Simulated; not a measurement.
# Ba3O3Ca9, r2SCAN: a self-consistent calculation at fixed positions

Program: an electronic-structure code (development build), plane waves with its own PAW datasets. The cell is a known structure type with other elements put in, at an estimated volume. It was generated, and needn't be a real material.

## Input

Lengths are in Å, energies in eV and positions fractional. Keys for the starting density, mixing and convergence are left out.

```yaml
crystal:
  lattice:
    - [3.457788, 5.989061, 0.0]
    - [-3.457788, 5.989061, 0.0]
    - [0.0, -3.992707, 8.65979]
  atoms:
    - { symbol: Ba, position: [0.0, 0.0, 0.0] }
    - { symbol: O, position: [0.5, 0.5, 0.5] }
    - { symbol: Ba, position: [0.218, 0.218, 0.654] }
    - { symbol: Ba, position: [0.782, 0.782, 0.346] }
    - { symbol: Ca, position: [0.5, 0.5, 0.0] }
    - { symbol: Ca, position: [0.0, 0.5, 0.0] }
    - { symbol: Ca, position: [0.5, 0.0, 0.0] }
    - { symbol: O, position: [0.367, 0.367, 0.101] }
    - { symbol: O, position: [0.633, 0.633, 0.899] }
    - { symbol: Ca, position: [0.7335, 0.1995, 0.6665] }
    - { symbol: Ca, position: [0.7335, 0.7335, 0.6665] }
    - { symbol: Ca, position: [0.1995, 0.7335, 0.6665] }
    - { symbol: Ca, position: [0.2665, 0.8005, 0.3335] }
    - { symbol: Ca, position: [0.8005, 0.2665, 0.3335] }
    - { symbol: Ca, position: [0.2665, 0.2665, 0.3335] }
kpoints:
  mp_grid: { grid: [3, 3, 2], shift: [0.5, 0.5, 0.0] }
magnetization:
  spin_polarized: false
scf:
  occupations: { method: fermi_dirac }
  lower_state_search: "off"
hamiltonian:
  pseudopotentials: { kind: paw }
  xc: r2scan
basis:
  ecutwfc: 500
```

## Result

- Free energy: -35994.5458 eV per cell, -2399.6364 eV per atom (its zero depends on the PAW datasets)
- Energy extrapolated to zero smearing: -35994.3882 eV per cell
- Valence electrons: 138
- k-points at the start of the run: 8
- Spin: not polarised

Electrons near each atom are the smooth valence density's integral over a sphere (radii in Å: Ba 1.40, O 0.95, Ca 1.40). The spheres may overlap, only waves up to 11 Å⁻¹ are summed, and the values aren't ionic charges.

| Atom | Electrons |
|---|---|
| Ba 1 | 7.56 |
| O 2 | 5.58 |
| Ba 3 | 7.56 |
| Ba 4 | 7.56 |
| Ca 5 | 8.74 |
| Ca 6 | 8.74 |
| Ca 7 | 8.74 |
| O 8 | 5.68 |
| O 9 | 5.68 |
| Ca 10 | 8.55 |
| Ca 11 | 8.55 |
| Ca 12 | 8.55 |
| Ca 13 | 8.55 |
| Ca 14 | 8.55 |
| Ca 15 | 8.55 |

Long-wave Fourier components of the smooth valence density, as its integral over the cell times exp(-iG·r), in electrons:

| h k l | d, Å | Re | Im |
|---|---|---|---|
| 0 0 1 | 8.660 | 2.38 | 0.00 |
| 0 1 0 | 5.836 | -9.37 | 0.00 |
| 1 0 0 | 5.836 | -9.37 | 0.00 |
| 1 1 -1 | 5.836 | -9.37 | 0.00 |
| 1 0 -1 | 5.439 | 4.05 | 0.00 |
| 0 1 -1 | 5.439 | 4.05 | 0.00 |
| 1 1 0 | 5.439 | 4.05 | 0.00 |
| 1 0 1 | 4.403 | -12.6 | 0.00 |
| 0 1 1 | 4.403 | -12.6 | 0.00 |
| 1 1 -2 | 4.403 | -12.6 | 0.00 |
| 0 0 2 | 4.330 | 10.3 | 0.00 |
| 1 0 -2 | 3.925 | -6.26 | 0.00 |
| 0 1 -2 | 3.925 | -6.26 | 0.00 |
| 1 1 1 | 3.925 | -6.24 | 0.00 |

This state isn't known to be the ground state.
